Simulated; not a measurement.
# TlPb, LDA with spin-orbit coupling: a self-consistent calculation at fixed positions

Program: an electronic-structure code (development build), plane waves with its own PAW datasets. The cell is a known structure type with other elements put in, then strained and with its atoms displaced. It was generated, and needn't be a real material.

## Input

Lengths are in Å, energies in eV and positions fractional. Keys for the starting density, mixing and convergence are left out.

```yaml
crystal:
  lattice:
    - [3.839313, 0.026464, -0.012532]
    - [0.026464, 3.883577, -0.072324]
    - [-0.012532, -0.072324, 3.94216]
  atoms:
    - { symbol: Tl, position: [0.518816, 0.526758, 0.51604] }
    - { symbol: Pb, position: [0.080618, 0.946556, 0.090388] }
kpoints:
  mp_grid: { grid: [5, 5, 5], shift: [0.5, 0.5, 0.0] }
magnetization:
  noncollinear: true
  spin_orbit: true
scf:
  occupations: { method: fermi_dirac }
hamiltonian:
  pseudopotentials: { kind: paw_fr }
  xc: lda
basis:
  ecutwfc: 420
```

## Result

- Free energy: -22819.7527 eV per cell, -11409.8763 eV per atom (its zero depends on the PAW datasets)
- Energy extrapolated to zero smearing: -22819.7333 eV per cell
- Valence electrons: 27
- k-points at the start of the run: 63
- Spin: spinor wavefunctions, with every site's spin moment under 0.01 μB

Electrons near each atom are the smooth valence density's integral over a sphere (radii in Å: Tl 1.40, Pb 1.40). The spheres may overlap, only waves up to 11 Å⁻¹ are summed, and the values aren't ionic charges.

| Atom | Electrons |
|---|---|
| Tl 1 | 11.33 |
| Pb 2 | 12.04 |

Long-wave Fourier components of the smooth valence density, as its integral over the cell times exp(-iG·r), in electrons:

| h k l | d, Å | Re | Im |
|---|---|---|---|
| 0 0 1 | 3.940 | -0.78 | -4.18 |
| 0 1 0 | 3.881 | 0.26 | 4.53 |
| 1 0 0 | 3.839 | -0.45 | -3.47 |
| 0 1 -1 | 2.817 | 10.7 | 5.04 |
| 1 0 -1 | 2.758 | 13.0 | 0.31 |
| 1 1 0 | 2.748 | 12.7 | -2.91 |
| 1 0 1 | 2.741 | 9.26 | -7.27 |
| 0 1 1 | 2.715 | 12.4 | -3.16 |
| 1 -1 0 | 2.711 | 10.5 | -4.66 |
| 1 1 -1 | 2.287 | 0.18 | 2.93 |
| 1 -1 1 | 2.256 | -3.83 | -4.88 |
| 1 1 1 | 2.222 | -0.48 | -1.69 |
| 1 -1 -1 | 2.211 | 0.37 | -2.04 |
| 0 0 2 | 1.970 | 5.31 | -4.46 |

This state isn't known to be the ground state.
